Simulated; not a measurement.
# DyBa, PBE: a self-consistent calculation at fixed positions

Program: an electronic-structure code (development build), plane waves with its own PAW datasets. The cell is a known structure type with other elements put in, at an estimated volume. It was generated, and needn't be a real material.

## Input

Lengths are in Å, energies in eV and positions fractional. Keys for the starting density, mixing and convergence are left out.

```yaml
crystal:
  lattice:
    - [0.0, 3.20316, 3.20316]
    - [3.20316, 0.0, 3.20316]
    - [3.20316, 3.20316, 0.0]
  atoms:
    - { symbol: Dy, position: [0.0, 0.0, 0.0] }
    - { symbol: Ba, position: [0.5, 0.5, 0.5] }
kpoints:
  mp_grid: { grid: [5, 5, 5], shift: [0.0, 0.0, 0.0] }
magnetization:
  spin_polarized: false
scf:
  occupations: { method: fermi_dirac, width: 0.0127 }
  lower_state_search: "off"
hamiltonian:
  pseudopotentials: { kind: paw }
  xc: pbe
basis:
  ecutwfc: 420
```

## Result

- Free energy: -16549.4269 eV per cell, -8274.7134 eV per atom (its zero depends on the PAW datasets)
- Energy extrapolated to zero smearing: -16549.4138 eV per cell
- Valence electrons: 30
- k-points at the start of the run: 10
- Spin: not polarised

Electrons near each atom are the smooth valence density's integral over a sphere (radii in Å: Dy 1.40, Ba 1.40). The spheres may overlap, only waves up to 11 Å⁻¹ are summed, and the values aren't ionic charges.

| Atom | Electrons |
|---|---|
| Dy 1 | 18.04 |
| Ba 2 | 7.58 |

Long-wave Fourier components of the smooth valence density, as its integral over the cell times exp(-iG·r), in electrons:

| h k l | d, Å | Re | Im |
|---|---|---|---|
| 0 1 0 | 3.699 | 9.70 | 0.00 |
| 1 0 0 | 3.699 | 9.70 | 0.00 |
| 1 1 1 | 3.699 | 9.70 | 0.00 |
| 0 0 1 | 3.699 | 9.70 | 0.00 |
| 0 1 1 | 3.203 | 16.9 | 0.00 |
| 1 0 1 | 3.203 | 16.9 | 0.00 |
| 1 1 0 | 3.203 | 16.9 | 0.00 |
| 0 1 -1 | 2.265 | 11.7 | 0.00 |
| 1 0 -1 | 2.265 | 11.7 | 0.00 |
| 1 1 2 | 2.265 | 11.7 | 0.00 |
| 1 2 1 | 2.265 | 11.7 | 0.00 |
| 1 -1 0 | 2.265 | 11.7 | 0.00 |
| 2 1 1 | 2.265 | 11.7 | 0.00 |
| 0 1 2 | 1.932 | 7.62 | 0.00 |

This state isn't known to be the ground state.
